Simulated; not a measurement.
# Ni6Ga6Tl3, r2SCAN: a self-consistent calculation at fixed positions

Program: an electronic-structure code (development build), plane waves with its own PAW datasets. The cell is a slab in vacuum. It was generated, and needn't be a real material.

## Input

Lengths are in Å, energies in eV and positions fractional. Keys for the starting density, mixing and convergence are left out.

```yaml
crystal:
  lattice:
    - [4.034891, 0.0, 0.0]
    - [2.113992, 5.323239, 0.0]
    - [0.0, 0.0, 24.076394]
  atoms:
    - { symbol: Ni, position: [0.176996, 0.664352, 0.085844] }
    - { symbol: Ni, position: [0.952983, 0.972589, 0.260095] }
    - { symbol: Ni, position: [0.891008, 0.299925, 0.423515] }
    - { symbol: Ni, position: [0.707313, 0.504409, 0.024387] }
    - { symbol: Ni, position: [0.585721, 0.852286, 0.195393] }
    - { symbol: Ni, position: [0.385395, 0.095923, 0.341207] }
    - { symbol: Ga, position: [0.393423, 0.302853, 0.050508] }
    - { symbol: Ga, position: [0.241181, 0.582623, 0.208012] }
    - { symbol: Ga, position: [0.990946, 0.940136, 0.352688] }
    - { symbol: Ga, position: [0.594562, 0.927205, 0.086955] }
    - { symbol: Ga, position: [0.345596, 0.208018, 0.239166] }
    - { symbol: Ga, position: [0.161677, 0.517137, 0.392755] }
    - { symbol: Tl, position: [0.826411, 0.222411, 0.125281] }
    - { symbol: Tl, position: [0.605819, 0.582498, 0.293068] }
    - { symbol: Tl, position: [0.506268, 0.831808, 0.463142] }
kpoints:
  mp_grid: { grid: [5, 4, 1], shift: [0.0, 0.5, 0.0] }
magnetization:
  spin_polarized: false
scf:
  occupations: { method: fermi_dirac, width: 0.0778 }
  lower_state_search: "off"
hamiltonian:
  pseudopotentials: { kind: paw }
  xc: r2scan
basis:
  ecutwfc: 500
```

## Result

- Free energy: -92180.0660 eV per cell, -6145.3377 eV per atom (its zero depends on the PAW datasets)
- Energy extrapolated to zero smearing: -92179.9949 eV per cell
- Valence electrons: 225
- k-points at the start of the run: 10
- Spin: not polarised

Electrons near each atom are the smooth valence density's integral over a sphere (radii in Å: Ni 1.38, Ga 1.40, Tl 1.40). The spheres may overlap, only waves up to 11 Å⁻¹ are summed, and the values aren't ionic charges.

| Atom | Electrons |
|---|---|
| Ni 1 | 17.73 |
| Ni 2 | 17.79 |
| Ni 3 | 17.52 |
| Ni 4 | 17.54 |
| Ni 5 | 17.73 |
| Ni 6 | 17.80 |
| Ga 7 | 12.88 |
| Ga 8 | 12.39 |
| Ga 9 | 12.62 |
| Ga 10 | 12.47 |
| Ga 11 | 12.55 |
| Ga 12 | 12.28 |
| Tl 13 | 11.47 |
| Tl 14 | 11.38 |
| Tl 15 | 11.20 |

Long-wave Fourier components of the smooth valence density, as its integral over the cell times exp(-iG·r), in electrons:

| h k l | d, Å | Re | Im |
|---|---|---|---|
| 0 0 1 | 24.076 | 15.2 | -149 |
| 0 0 2 | 12.038 | -10.9 | -2.06 |
| 0 0 3 | 8.025 | 20.9 | -43.3 |
| 0 0 4 | 6.019 | 1.14 | -17.6 |
| 0 1 0 | 5.323 | 6.41 | 3.82 |
| 0 1 1 | 5.198 | -14.7 | -10.5 |
| 0 1 -1 | 5.198 | -24.8 | 29.8 |
| 0 1 2 | 4.869 | -17.9 | 0.63 |
| 0 1 -2 | 4.869 | -56.1 | -17.4 |
| 0 0 5 | 4.815 | 10.6 | -45.6 |
| 0 1 3 | 4.436 | -18.7 | 6.31 |
| 0 1 -3 | 4.436 | 2.84 | -41.1 |
| 0 0 6 | 4.013 | -32.9 | -30.8 |
| 0 1 4 | 3.987 | -9.14 | 3.17 |

This state isn't known to be the ground state.
